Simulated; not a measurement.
# K2, r2SCAN: a self-consistent calculation at fixed positions

Program: an electronic-structure code (development build), plane waves with its own PAW datasets. The system is an isolated atom, molecule or cluster in a periodic box.

## Input

Lengths are in Å, energies in eV and positions fractional. Keys for the starting density, mixing and convergence are left out.

```yaml
crystal:
  lattice:
    - [14.108358, 0.0, 0.0]
    - [0.0, 14.108358, 0.0]
    - [0.0, 0.0, 14.108358]
  atoms:
    - { symbol: K, position: [0.5, 0.5, 0.322462075], spin: 4.0 }
    - { symbol: K, position: [0.5, 0.5, 0.677537925] }
kpoints:
  mp_grid: { grid: [1, 1, 1], shift: [0.0, 0.0, 0.0] }
magnetization:
  spin_polarized: true
scf:
  occupations: { method: gaussian, width: 0.0209 }
hamiltonian:
  pseudopotentials: { kind: paw }
  xc: r2scan
basis:
  ecutwfc: 500
```

## Result

- Free energy: -3083.6002 eV per cell, -1541.8001 eV per atom (its zero depends on the PAW datasets)
- Energy extrapolated to zero smearing: -3083.6002 eV per cell
- Valence electrons: 18
- k-points at the start of the run: 1
- Spin: collinear
- Total spin moment of the cell: about 0.0 μB

Electrons near each atom are the smooth valence density's integral over a sphere (radii in Å: K 1.40). The spheres may overlap, only waves up to 11 Å⁻¹ are summed, and the values aren't ionic charges. The spin moments are the program's own, from other spheres that don't overlap.

| Atom | Electrons | Spin moment, μB |
|---|---|---|
| K 1 | 7.79 | 0.28 |
| K 2 | 7.79 | -0.28 |

Long-wave Fourier components of the smooth valence density, as its integral over the cell times exp(-iG·r), in electrons:

| h k l | d, Å | Re | Im |
|---|---|---|---|
| 0 0 1 | 14.108 | -7.73 | 0.00 |
| 0 1 0 | 14.108 | -17.2 | 0.00 |
| 1 0 0 | 14.108 | -17.2 | 0.00 |
| 0 1 1 | 9.976 | 7.39 | 0.00 |
| 0 1 -1 | 9.976 | 7.39 | 0.00 |
| 1 0 1 | 9.976 | 7.39 | 0.00 |
| 1 0 -1 | 9.976 | 7.39 | 0.00 |
| 1 1 0 | 9.976 | 16.5 | 0.00 |
| 1 -1 0 | 9.976 | 16.5 | 0.00 |
| 1 1 1 | 8.146 | -7.10 | 0.00 |
| 1 1 -1 | 8.146 | -7.10 | 0.00 |
| 1 -1 1 | 8.146 | -7.10 | 0.00 |
| 1 -1 -1 | 8.146 | -7.10 | 0.00 |
| 0 0 2 | 7.054 | -9.12 | 0.00 |

This state isn't known to be the ground state.
